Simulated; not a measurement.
# Br4S4, PBE: a self-consistent calculation at fixed positions

Program: an electronic-structure code (development build), plane waves with its own PAW datasets. The cell matches entry 7222753 of the Crystallography Open Database, at 1.008 times its volume per atom.

## Input

Lengths are in Å, energies in eV and positions fractional. Keys for the starting density, mixing and convergence are left out.

```yaml
crystal:
  lattice:
    - [-13.524074, 0.0, 0.0]
    - [0.0, -3.402573, 2.629124]
    - [0.0, 3.402573, 2.629124]
  atoms:
    - { symbol: Br, position: [0.83814, 0.94333, 0.05667] }
    - { symbol: Br, position: [0.16186, 0.05667, 0.94333] }
    - { symbol: Br, position: [0.66186, 0.44333, 0.55667] }
    - { symbol: Br, position: [0.33814, 0.55667, 0.44333] }
    - { symbol: S, position: [0.9532, 0.1903, 0.4087] }
    - { symbol: S, position: [0.0468, 0.4087, 0.1903] }
    - { symbol: S, position: [0.5468, 0.6903, 0.9087] }
    - { symbol: S, position: [0.4532, 0.9087, 0.6903] }
kpoints:
  mp_grid: { grid: [2, 4, 4], shift: [0.0, 0.0, 0.0] }
magnetization:
  spin_polarized: false
scf:
  occupations: { method: fermi_dirac }
  lower_state_search: "off"
hamiltonian:
  pseudopotentials: { kind: paw }
  xc: pbe
basis:
  ecutwfc: 420
```

## Result

- Free energy: -14741.0829 eV per cell, -1842.6354 eV per atom (its zero depends on the PAW datasets)
- Energy extrapolated to zero smearing: -14741.0829 eV per cell
- Valence electrons: 52
- k-points at the start of the run: 14
- Spin: not polarised

Electrons near each atom are the smooth valence density's integral over a sphere (radii in Å: Br 1.40, S 1.32). The spheres may overlap, only waves up to 11 Å⁻¹ are summed, and the values aren't ionic charges.

| Atom | Electrons |
|---|---|
| Br 1 | 6.06 |
| Br 2 | 6.06 |
| Br 3 | 6.06 |
| Br 4 | 6.06 |
| S 5 | 5.47 |
| S 6 | 5.47 |
| S 7 | 5.47 |
| S 8 | 5.47 |

Long-wave Fourier components of the smooth valence density, as its integral over the cell times exp(-iG·r), in electrons:

| h k l | d, Å | Re | Im |
|---|---|---|---|
| 2 0 0 | 6.762 | 6.23 | 0.00 |
| 1 0 1 | 3.977 | 4.86 | -10.1 |
| 1 0 -1 | 3.977 | 4.86 | 10.1 |
| 1 1 0 | 3.977 | 4.86 | -10.1 |
| 1 -1 0 | 3.977 | 4.86 | 10.1 |
| 2 0 1 | 3.544 | 3.15 | -4.06 |
| 2 0 -1 | 3.544 | -3.15 | -4.06 |
| 2 1 0 | 3.544 | -3.15 | 4.06 |
| 2 -1 0 | 3.544 | 3.15 | 4.06 |
| 0 1 -1 | 3.403 | 12.7 | 0.00 |
| 4 0 0 | 3.381 | -3.59 | 0.00 |
| 1 1 -1 | 3.300 | -10.5 | 0.00 |
| 1 -1 1 | 3.300 | 10.5 | 0.00 |
| 3 0 1 | 3.058 | -12.4 | -4.83 |

This state isn't known to be the ground state.
